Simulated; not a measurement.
# Si4Ce2Mn2Nd2Cu2O2S2, PBE: a self-consistent calculation at fixed positions

Program: an electronic-structure code (development build), plane waves with its own PAW datasets. The cell is a stack of two films. It was generated, and needn't be a real material.

## Input

Lengths are in Å, energies in eV and positions fractional. Keys for the starting density, mixing and convergence are left out.

```yaml
crystal:
  lattice:
    - [4.059323, -0.003787, 0.00675]
    - [-1.046185, 8.678854, -0.035884]
    - [0.014625, -0.034579, 8.794765]
  atoms:
    - { symbol: Si, position: [0.013746, 0.077995, 0.16141] }
    - { symbol: Si, position: [0.978463, 0.96991, 0.344583] }
    - { symbol: Ce, position: [0.409001, 0.829386, 0.123914] }
    - { symbol: Ce, position: [0.642334, 0.223175, 0.367137] }
    - { symbol: Si, position: [0.199494, 0.372372, 0.153841] }
    - { symbol: Si, position: [0.794242, 0.659103, 0.329817] }
    - { symbol: Mn, position: [0.751535, 0.501296, 0.11618] }
    - { symbol: Mn, position: [0.338431, 0.507106, 0.355632] }
    - { symbol: Nd, position: [0.313664, 0.653582, 0.646043] }
    - { symbol: Nd, position: [0.757501, 0.360088, 0.818088] }
    - { symbol: Cu, position: [0.798339, 0.007311, 0.642068] }
    - { symbol: Cu, position: [0.278584, 0.025644, 0.856682] }
    - { symbol: O, position: [0.769215, 0.525472, 0.630108] }
    - { symbol: O, position: [0.309114, 0.51617, 0.837796] }
    - { symbol: S, position: [0.274688, 0.183949, 0.606157] }
    - { symbol: S, position: [0.823237, 0.86724, 0.854112] }
kpoints:
  mp_grid: { grid: [5, 2, 2], shift: [0.5, 0.5, 0.0] }
magnetization:
  spin_polarized: false
scf:
  occupations: { method: fermi_dirac }
  lower_state_search: "off"
hamiltonian:
  pseudopotentials: { kind: paw }
  xc: pbe
basis:
  ecutwfc: 420
```

## Result

- Free energy: -54344.1512 eV per cell, -3396.5094 eV per atom (its zero depends on the PAW datasets)
- Energy extrapolated to zero smearing: -54343.3262 eV per cell
- Valence electrons: 160
- k-points at the start of the run: 10
- Spin: not polarised

Electrons near each atom are the smooth valence density's integral over a sphere (radii in Å: Si 1.40, Ce 1.40, Mn 1.40, Nd 1.40, Cu 1.40, O 0.95, S 1.32). The spheres may overlap, only waves up to 11 Å⁻¹ are summed, and the values aren't ionic charges.

| Atom | Electrons |
|---|---|
| Si 1 | 3.86 |
| Si 2 | 3.81 |
| Ce 3 | 9.36 |
| Ce 4 | 9.52 |
| Si 5 | 3.71 |
| Si 6 | 3.56 |
| Mn 7 | 14.66 |
| Mn 8 | 14.83 |
| Nd 9 | 11.72 |
| Nd 10 | 11.58 |
| Cu 11 | 18.55 |
| Cu 12 | 18.52 |
| O 13 | 5.64 |
| O 14 | 5.64 |
| S 15 | 5.40 |
| S 16 | 5.43 |

Long-wave Fourier components of the smooth valence density, as its integral over the cell times exp(-iG·r), in electrons:

| h k l | d, Å | Re | Im |
|---|---|---|---|
| 0 0 1 | 8.794 | -1.98 | 19.0 |
| 0 1 0 | 8.678 | -4.06 | -3.52 |
| 0 1 -1 | 6.201 | 0.41 | -21.6 |
| 0 1 1 | 6.153 | 3.00 | 27.7 |
| 0 0 2 | 4.397 | -25.2 | -3.09 |
| 0 2 0 | 4.339 | 50.7 | -6.46 |
| 1 0 0 | 4.030 | -12.4 | 3.78 |
| 0 1 -2 | 3.935 | -14.6 | 1.21 |
| 0 1 2 | 3.910 | 17.4 | 2.54 |
| 0 2 -1 | 3.903 | -0.40 | 3.30 |
| 0 2 1 | 3.879 | 10.0 | 32.3 |
| 1 -1 0 | 3.836 | 0.86 | -0.29 |
| 1 0 1 | 3.667 | 0.65 | 1.49 |
| 1 0 -1 | 3.660 | -0.09 | -11.6 |

This state isn't known to be the ground state.
